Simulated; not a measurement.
# InNdAg2, PBE: a self-consistent calculation at fixed positions

Program: an electronic-structure code (development build), plane waves with its own PAW datasets. The cell is disordered. It was generated, and needn't be a real material.

## Input

Lengths are in Å, energies in eV and positions fractional. Keys for the starting density, mixing and convergence are left out.

```yaml
crystal:
  lattice:
    - [4.867524, -0.739556, -0.125654]
    - [0.021824, 3.806673, 0.232972]
    - [0.99253, 0.612972, 4.94274]
  atoms:
    - { symbol: In, position: [0.992557, 0.043849, 0.188702] }
    - { symbol: Nd, position: [0.46838, 0.74194, 0.925278] }
    - { symbol: Ag, position: [0.655094, 0.420211, 0.436973] }
    - { symbol: Ag, position: [0.111303, 0.303167, 0.627137] }
kpoints:
  mp_grid: { grid: [4, 5, 4], shift: [0.0, 0.0, 0.5] }
magnetization:
  spin_polarized: false
scf:
  occupations: { method: fermi_dirac }
  lower_state_search: "off"
hamiltonian:
  pseudopotentials: { kind: paw }
  xc: pbe
basis:
  ecutwfc: 420
```

## Result

- Free energy: -28108.2266 eV per cell, -7027.0566 eV per atom (its zero depends on the PAW datasets)
- Energy extrapolated to zero smearing: -28107.8947 eV per cell
- Valence electrons: 65
- k-points at the start of the run: 40
- Spin: not polarised

Electrons near each atom are the smooth valence density's integral over a sphere (radii in Å: In 1.40, Nd 1.40, Ag 1.40). The spheres may overlap, only waves up to 11 Å⁻¹ are summed, and the values aren't ionic charges.

| Atom | Electrons |
|---|---|
| In 1 | 11.66 |
| Nd 2 | 11.56 |
| Ag 3 | 18.28 |
| Ag 4 | 18.20 |

Long-wave Fourier components of the smooth valence density, as its integral over the cell times exp(-iG·r), in electrons:

| h k l | d, Å | Re | Im |
|---|---|---|---|
| 0 0 1 | 4.912 | -13.2 | 0.33 |
| 1 0 0 | 4.791 | 3.67 | 1.39 |
| 1 0 1 | 3.791 | 8.37 | -6.83 |
| 0 1 0 | 3.691 | -9.14 | -14.7 |
| 0 1 1 | 3.297 | 17.9 | 14.4 |
| 1 -1 0 | 3.213 | 12.6 | 8.70 |
| 1 0 -1 | 3.155 | -14.4 | -4.87 |
| 1 -1 -1 | 2.765 | 10.8 | 13.1 |
| 1 1 0 | 2.701 | 8.31 | -18.3 |
| 0 1 -1 | 2.694 | 12.7 | 22.1 |
| 1 1 1 | 2.671 | 4.35 | -12.9 |
| 1 -1 1 | 2.619 | -14.5 | 4.86 |
| 0 0 2 | 2.456 | 5.65 | -3.37 |
| 2 0 0 | 2.396 | 8.20 | -17.3 |

This state isn't known to be the ground state.
